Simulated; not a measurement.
# Sr4Tl3, a composed functional: a self-consistent calculation at fixed positions

Program: an electronic-structure code (development build), plane waves with its own PAW datasets. The cell is a crystal's, with a point defect. It was generated, and needn't be a real material.

## Input

Lengths are in Å, energies in eV and positions fractional. Keys for the starting density, mixing and convergence are left out.

```yaml
crystal:
  lattice:
    - [4.025647, 0.201405, -4.138154]
    - [0.257201, 8.227532, -0.145609]
    - [3.885266, 0.055796, 3.997773]
  atoms:
    - { symbol: Sr, position: [0.971527, 0.04206, 0.019686] }
    - { symbol: Sr, position: [0.977165, 0.499596, 0.014753] }
    - { symbol: Sr, position: [0.495416, 0.001686, 0.474003] }
    - { symbol: Sr, position: [0.509389, 0.476056, 0.486446] }
    - { symbol: Tl, position: [0.038712, 0.246412, 0.489747] }
    - { symbol: Tl, position: [0.968924, 0.826454, 0.495107] }
    - { symbol: Tl, position: [0.472294, 0.756356, 0.843758] }
kpoints:
  mp_grid: { grid: [3, 3, 3], shift: [0.5, 0.0, 0.5] }
magnetization:
  spin_polarized: false
scf:
  occupations: { method: fermi_dirac }
  lower_state_search: "off"
hamiltonian:
  pseudopotentials: { kind: paw }
  xc: { exchange: r2scan, correlation: pbe }
basis:
  ecutwfc: 500
```

## Result

- Free energy: -48590.3490 eV per cell, -6941.4784 eV per atom (its zero depends on the PAW datasets)
- Energy extrapolated to zero smearing: -48590.2637 eV per cell
- Valence electrons: 79
- k-points at the start of the run: 14
- Spin: not polarised

Electrons near each atom are the smooth valence density's integral over a sphere (radii in Å: Sr 1.40, Tl 1.40). The spheres may overlap, only waves up to 11 Å⁻¹ are summed, and the values aren't ionic charges.

| Atom | Electrons |
|---|---|
| Sr 1 | 8.03 |
| Sr 2 | 7.97 |
| Sr 3 | 8.10 |
| Sr 4 | 8.00 |
| Tl 5 | 11.42 |
| Tl 6 | 11.34 |
| Tl 7 | 11.36 |

Long-wave Fourier components of the smooth valence density, as its integral over the cell times exp(-iG·r), in electrons:

| h k l | d, Å | Re | Im |
|---|---|---|---|
| 0 1 0 | 8.211 | 6.06 | 6.76 |
| 1 0 0 | 5.760 | 10.3 | 0.26 |
| 0 0 1 | 5.572 | -15.4 | 4.42 |
| 1 1 0 | 4.879 | 1.94 | -11.4 |
| 0 1 1 | 4.656 | -13.7 | 5.40 |
| 1 -1 0 | 4.568 | 5.95 | 11.7 |
| 0 1 -1 | 4.566 | 3.99 | 6.46 |
| 0 2 0 | 4.106 | -0.01 | 6.46 |
| 1 0 -1 | 4.064 | 0.01 | 9.41 |
| 1 0 1 | 3.948 | 2.81 | -6.72 |
| 1 1 -1 | 3.693 | -6.50 | -7.43 |
| 1 1 1 | 3.649 | 6.67 | -4.94 |
| 1 -1 -1 | 3.594 | -2.29 | 7.29 |
| 1 -1 1 | 3.474 | -14.5 | 4.28 |

This state isn't known to be the ground state.
